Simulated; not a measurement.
# Hg2Sr2O8, PBE: a self-consistent calculation at fixed positions

Program: an electronic-structure code (development build), plane waves with its own PAW datasets. The cell is a known structure type with other elements put in, at an estimated volume. It was generated, and needn't be a real material.

## Input

Lengths are in Å, energies in eV and positions fractional. Keys for the starting density, mixing and convergence are left out.

```yaml
crystal:
  lattice:
    - [4.110212, 0.0, 0.0]
    - [2.055106, -7.887485, 0.0]
    - [0.0, 0.0, -5.901397]
  atoms:
    - { symbol: Hg, position: [0.3183, 0.3634, 0.75] }
    - { symbol: Hg, position: [0.6817, 0.6366, 0.25] }
    - { symbol: Sr, position: [0.0819, 0.8362, 0.75] }
    - { symbol: Sr, position: [0.9181, 0.1638, 0.25] }
    - { symbol: O, position: [0.0, 0.0, 0.0] }
    - { symbol: O, position: [0.0, 0.0, 0.5] }
    - { symbol: O, position: [0.6105, 0.779, 0.75] }
    - { symbol: O, position: [0.3895, 0.221, 0.25] }
    - { symbol: O, position: [0.1763, 0.6474, 0.513] }
    - { symbol: O, position: [0.8237, 0.3526, 0.013] }
    - { symbol: O, position: [0.8237, 0.3526, 0.487] }
    - { symbol: O, position: [0.1763, 0.6474, 0.987] }
kpoints:
  mp_grid: { grid: [5, 3, 3], shift: [0.0, 0.5, 0.5] }
magnetization:
  spin_polarized: false
scf:
  occupations: { method: fermi_dirac }
  lower_state_search: "off"
hamiltonian:
  pseudopotentials: { kind: paw }
  xc: pbe
basis:
  ecutwfc: 420
```

## Result

- Free energy: -39228.5473 eV per cell, -3269.0456 eV per atom (its zero depends on the PAW datasets)
- Energy extrapolated to zero smearing: -39228.2984 eV per cell
- Valence electrons: 108
- k-points at the start of the run: 16
- Spin: not polarised

Electrons near each atom are the smooth valence density's integral over a sphere (radii in Å: Hg 1.40, Sr 1.40, O 0.95). The spheres may overlap, only waves up to 11 Å⁻¹ are summed, and the values aren't ionic charges.

| Atom | Electrons |
|---|---|
| Hg 1 | 18.17 |
| Hg 2 | 18.17 |
| Sr 3 | 9.25 |
| Sr 4 | 9.25 |
| O 5 | 5.56 |
| O 6 | 5.56 |
| O 7 | 5.44 |
| O 8 | 5.44 |
| O 9 | 5.40 |
| O 10 | 5.40 |
| O 11 | 5.40 |
| O 12 | 5.40 |

Long-wave Fourier components of the smooth valence density, as its integral over the cell times exp(-iG·r), in electrons:

| h k l | d, Å | Re | Im |
|---|---|---|---|
| 0 1 0 | 7.888 | -15.3 | 0.00 |
| 0 1 1 | 4.725 | 0.49 | 0.00 |
| 0 1 -1 | 4.725 | -0.49 | 0.00 |
| 1 0 0 | 3.977 | 9.77 | 0.00 |
| 1 1 0 | 3.977 | 9.77 | 0.00 |
| 0 2 0 | 3.944 | -15.0 | 0.00 |
| 1 0 1 | 3.298 | 24.7 | 0.00 |
| 1 0 -1 | 3.298 | -24.7 | 0.00 |
| 1 1 1 | 3.298 | -24.7 | 0.00 |
| 1 1 -1 | 3.298 | 24.7 | 0.00 |
| 0 2 1 | 3.279 | -37.2 | 0.00 |
| 0 2 -1 | 3.279 | 37.2 | 0.00 |
| 1 2 0 | 3.238 | 21.3 | 0.00 |
| 1 -1 0 | 3.238 | 21.3 | 0.00 |

This state isn't known to be the ground state.
